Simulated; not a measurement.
# Co2F6, PBE +U with spin-orbit coupling: a self-consistent calculation at fixed positions

Program: an electronic-structure code (development build), plane waves with its own PAW datasets. The cell is a known structure type with other elements put in, at an estimated volume. It was generated, and needn't be a real material.

## Input

Lengths are in Å, energies in eV and positions fractional. Keys for the starting density, mixing and convergence are left out.

```yaml
crystal:
  lattice:
    - [2.200536, -1.591167, -4.001994]
    - [0.0, 2.715551, -4.001994]
    - [3.11411, 1.591167, 4.001994]
  atoms:
    - { symbol: Co, position: [0.0, 0.0, 0.0], spin: 3, spin_axis: [0.00185, 0.64293, -0.76592] }
    - { symbol: Co, position: [0.5, 0.5, 0.5], spin: 3, spin_axis: [0.00185, 0.64293, -0.76592] }
    - { symbol: F, position: [0.917, 0.583, 0.75] }
    - { symbol: F, position: [0.25, 0.917, 0.75] }
    - { symbol: F, position: [0.583, 0.25, 0.75] }
    - { symbol: F, position: [0.083, 0.417, 0.25] }
    - { symbol: F, position: [0.75, 0.083, 0.25] }
    - { symbol: F, position: [0.417, 0.75, 0.25] }
kpoints:
  mp_grid: { grid: [5, 5, 4], shift: [0.0, 0.0, 0.5] }
magnetization:
  noncollinear: true
  spin_orbit: true
scf:
  occupations: { method: gaussian, width: 0.0839 }
hamiltonian:
  pseudopotentials: { kind: paw_fr }
  xc: pbe
  hubbard:
    projectors: all-electron-ortho-atomic
    sites: [{ species: Co, l: d, u: 2.54, j: 0.65 }]
basis:
  ecutwfc: 420
```

## Result

- Free energy: -15098.6340 eV per cell, -1887.3292 eV per atom (its zero depends on the PAW datasets)
- Energy extrapolated to zero smearing: -15098.6340 eV per cell
- Valence electrons: 76
- k-points at the start of the run: 50
- Spin: spinor wavefunctions
- Total spin moment of the cell: about (1.2, -0.9, -2.2) μB

Electrons near each atom are the smooth valence density's integral over a sphere (radii in Å: Co 1.39, F 0.96). The spheres may overlap, only waves up to 11 Å⁻¹ are summed, and the values aren't ionic charges. The spin moments are the program's own, under a smooth weight round each atom that overlaps its neighbours', so an atom can show some of a neighbour's spin and they needn't add up to the total.

| Atom | Electrons | Spin moment (x, y, z), μB |
|---|---|---|
| Co 1 | 16.70 | -0.61, 1.09, -2.06 |
| Co 2 | 16.70 | 1.59, -1.79, 0.29 |
| F 3 | 6.68 | 0.08, -0.04, -0.12 |
| F 4 | 6.68 | 0.06, -0.06, -0.13 |
| F 5 | 6.68 | 0.07, -0.05, -0.13 |
| F 6 | 6.68 | 0.08, -0.04, -0.12 |
| F 7 | 6.68 | 0.06, -0.06, -0.13 |
| F 8 | 6.68 | 0.07, -0.05, -0.13 |

Eigenvalues of the Hubbard occupation matrices (spin and orbital together):

- Co 1 3d: 0.16 0.18 0.29 0.30 0.98 0.99 0.99 1.00 1.00 1.00
- Co 2 3d: 0.16 0.18 0.29 0.30 0.98 0.99 0.99 1.00 1.00 1.00

Long-wave Fourier components of the smooth valence density, as its integral over the cell times exp(-iG·r), in electrons:

| h k l | d, Å | Re | Im |
|---|---|---|---|
| 0 1 -1 | 3.564 | 26.2 | 0.00 |
| 1 1 0 | 3.564 | 26.2 | 0.00 |
| 1 0 -1 | 3.564 | 26.2 | 0.00 |
| 0 1 1 | 2.636 | 22.9 | 0.00 |
| 1 0 1 | 2.636 | 22.9 | 0.00 |
| 1 1 -2 | 2.636 | 22.9 | 0.00 |
| 1 -1 0 | 2.418 | 7.59 | 0.00 |
| 1 2 -1 | 2.418 | 7.59 | 0.00 |
| 2 1 -1 | 2.418 | 7.53 | 0.00 |
| 1 1 1 | 2.277 | -0.08 | 0.00 |
| 1 0 -2 | 2.277 | 0.08 | 0.00 |
| 0 0 2 | 2.261 | -5.93 | 0.00 |
| 1 2 0 | 2.132 | 22.0 | 0.00 |
| 1 -1 -1 | 2.132 | -22.0 | 0.00 |

This state isn't known to be the ground state.
